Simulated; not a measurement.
# Bi2K6, HSE06: a self-consistent calculation at fixed positions

Program: an electronic-structure code (development build), plane waves with its own PAW datasets. The cell is a known structure type with other elements put in, at an estimated volume. It was generated, and needn't be a real material.

## Input

Lengths are in Å, energies in eV and positions fractional. Keys for the starting density, mixing and convergence are left out.

```yaml
crystal:
  lattice:
    - [6.104382, 0.0, 0.0]
    - [-3.052191, 5.286554, 0.0]
    - [0.0, 0.0, 10.783183]
  atoms:
    - { symbol: Bi, position: [0.3333, 0.6667, 0.25] }
    - { symbol: Bi, position: [0.6666, 0.3333, 0.75] }
    - { symbol: K, position: [0.0, 0.0, 0.25] }
    - { symbol: K, position: [0.0, 0.0, 0.75] }
    - { symbol: K, position: [0.3333, 0.6667, 0.583] }
    - { symbol: K, position: [0.6666, 0.3333, 0.083] }
    - { symbol: K, position: [0.3333, 0.6667, 0.917] }
    - { symbol: K, position: [0.6667, 0.3334, 0.417] }
kpoints:
  mp_grid: { grid: [2, 2, 1], shift: [0, 0, 0] }
magnetization:
  spin_polarized: false
scf:
  occupations: { method: cold, width: 0.0177 }
hamiltonian:
  pseudopotentials: { kind: paw }
  xc: hse06
basis:
  ecutwfc: 420
```

## Result

The hybrid ran on the mesh above. Its free energy and density were then corrected to a 4×4×2 mesh, by adding the change that a PBE run showed between the two meshes.

- Free energy: -34036.0558 eV per cell, -4254.5070 eV per atom (its zero depends on the PAW datasets)
- Valence electrons: 84
- k-points at the start of the run: 4
- Spin: not polarised

Electrons near each atom are the smooth valence density's integral over a sphere (radii in Å: Bi 1.40, K 1.40). The spheres may overlap, only waves up to 11 Å⁻¹ are summed, and the values aren't ionic charges.

| Atom | Electrons |
|---|---|
| Bi 1 | 12.90 |
| Bi 2 | 12.90 |
| K 3 | 7.85 |
| K 4 | 7.85 |
| K 5 | 7.83 |
| K 6 | 7.83 |
| K 7 | 7.83 |
| K 8 | 7.83 |

Long-wave Fourier components of the smooth valence density, as its integral over the cell times exp(-iG·r), in electrons:

| h k l | d, Å | Re | Im |
|---|---|---|---|
| 0 0 2 | 5.392 | -24.8 | 0.00 |
| 0 1 0 | 5.287 | -12.4 | 0.00 |
| 1 0 0 | 5.287 | -12.4 | -0.01 |
| 1 -1 0 | 5.287 | -12.4 | -0.01 |
| 0 1 1 | 4.747 | 8.41 | 0.00 |
| 0 1 -1 | 4.747 | -8.40 | 0.00 |
| 1 0 1 | 4.747 | -8.40 | -0.01 |
| 1 0 -1 | 4.747 | 8.39 | 0.00 |
| 1 -1 1 | 4.747 | 8.40 | 0.00 |
| 1 -1 -1 | 4.747 | -8.40 | 0.00 |
| 0 1 2 | 3.775 | -8.28 | 0.00 |
| 0 1 -2 | 3.775 | -8.27 | 0.00 |
| 1 0 2 | 3.775 | -8.27 | 0.00 |
| 1 0 -2 | 3.775 | -8.27 | 0.00 |

This state isn't known to be the ground state.
